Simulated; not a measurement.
# IrRb2F6, r2SCAN: a self-consistent calculation at fixed positions

Program: an electronic-structure code (development build), plane waves with its own PAW datasets. The cell is a slab in vacuum. It was generated, and needn't be a real material.

## Input

Lengths are in Å, energies in eV and positions fractional. Keys for the starting density, mixing and convergence are left out.

```yaml
crystal:
  lattice:
    - [5.935566, 0.0, 0.0]
    - [2.892452, -5.06327, 0.0]
    - [0.0, 0.0, 20.65211675]
  atoms:
    - { symbol: Ir, position: [0.994185, 0.99416, 0.41158009] }
    - { symbol: Rb, position: [0.677758, 0.658225, 0.57273326] }
    - { symbol: Rb, position: [0.352252, 0.334922, 0.47682019] }
    - { symbol: F, position: [0.16124, 0.163849, 0.58479728] }
    - { symbol: F, position: [0.17762, 0.69229, 0.58831508] }
    - { symbol: F, position: [0.707301, 0.15656, 0.58841991] }
    - { symbol: F, position: [0.849655, 0.304863, 0.45972336] }
    - { symbol: F, position: [0.855083, 0.835741, 0.46271771] }
    - { symbol: F, position: [0.342405, 0.835265, 0.46216368] }
kpoints:
  mp_grid: { grid: [4, 4, 1], shift: [0.5, 0.0, 0.0] }
magnetization:
  spin_polarized: false
scf:
  occupations: { method: cold, width: 0.2825 }
  lower_state_search: "off"
hamiltonian:
  pseudopotentials: { kind: paw }
  xc: r2scan
efield:
  axis: 3
  dipole_correction: true
  amplitude: -0.121
basis:
  ecutwfc: 500
```

## Result

- Free energy: -23355.3328 eV per cell, -2595.0370 eV per atom (its zero depends on the PAW datasets)
- Energy extrapolated to zero smearing: -23355.3687 eV per cell
- Valence electrons: 77
- k-points at the start of the run: 8
- Spin: not polarised

Electrons near each atom are the smooth valence density's integral over a sphere (radii in Å: Ir 1.40, Rb 1.40, F 0.96). The spheres may overlap, only waves up to 11 Å⁻¹ are summed, and the values aren't ionic charges.

| Atom | Electrons |
|---|---|
| Ir 1 | 16.06 |
| Rb 2 | 7.45 |
| Rb 3 | 7.46 |
| F 4 | 6.48 |
| F 5 | 6.48 |
| F 6 | 6.49 |
| F 7 | 6.72 |
| F 8 | 6.74 |
| F 9 | 6.64 |

Long-wave Fourier components of the smooth valence density, as its integral over the cell times exp(-iG·r), in electrons:

| h k l | d, Å | Re | Im |
|---|---|---|---|
| 0 0 1 | 20.652 | -69.0 | -0.06 |
| 0 0 2 | 10.326 | 47.8 | 1.05 |
| 0 0 3 | 6.884 | -20.5 | -3.70 |
| 0 0 4 | 5.163 | -4.74 | 8.21 |
| 1 0 0 | 5.154 | 15.7 | 1.00 |
| 1 1 0 | 5.087 | 17.8 | 0.12 |
| 0 1 0 | 5.063 | 16.0 | 0.49 |
| 1 0 1 | 5.000 | -12.2 | -7.36 |
| 1 0 -1 | 5.000 | -13.9 | 5.55 |
| 1 1 1 | 4.940 | -14.6 | -6.12 |
| 1 1 -1 | 4.940 | -15.2 | 6.19 |
| 0 1 1 | 4.918 | -12.7 | -7.28 |
| 0 1 -1 | 4.918 | -14.1 | 6.29 |
| 1 0 2 | 4.611 | 4.83 | 11.3 |

This state isn't known to be the ground state.
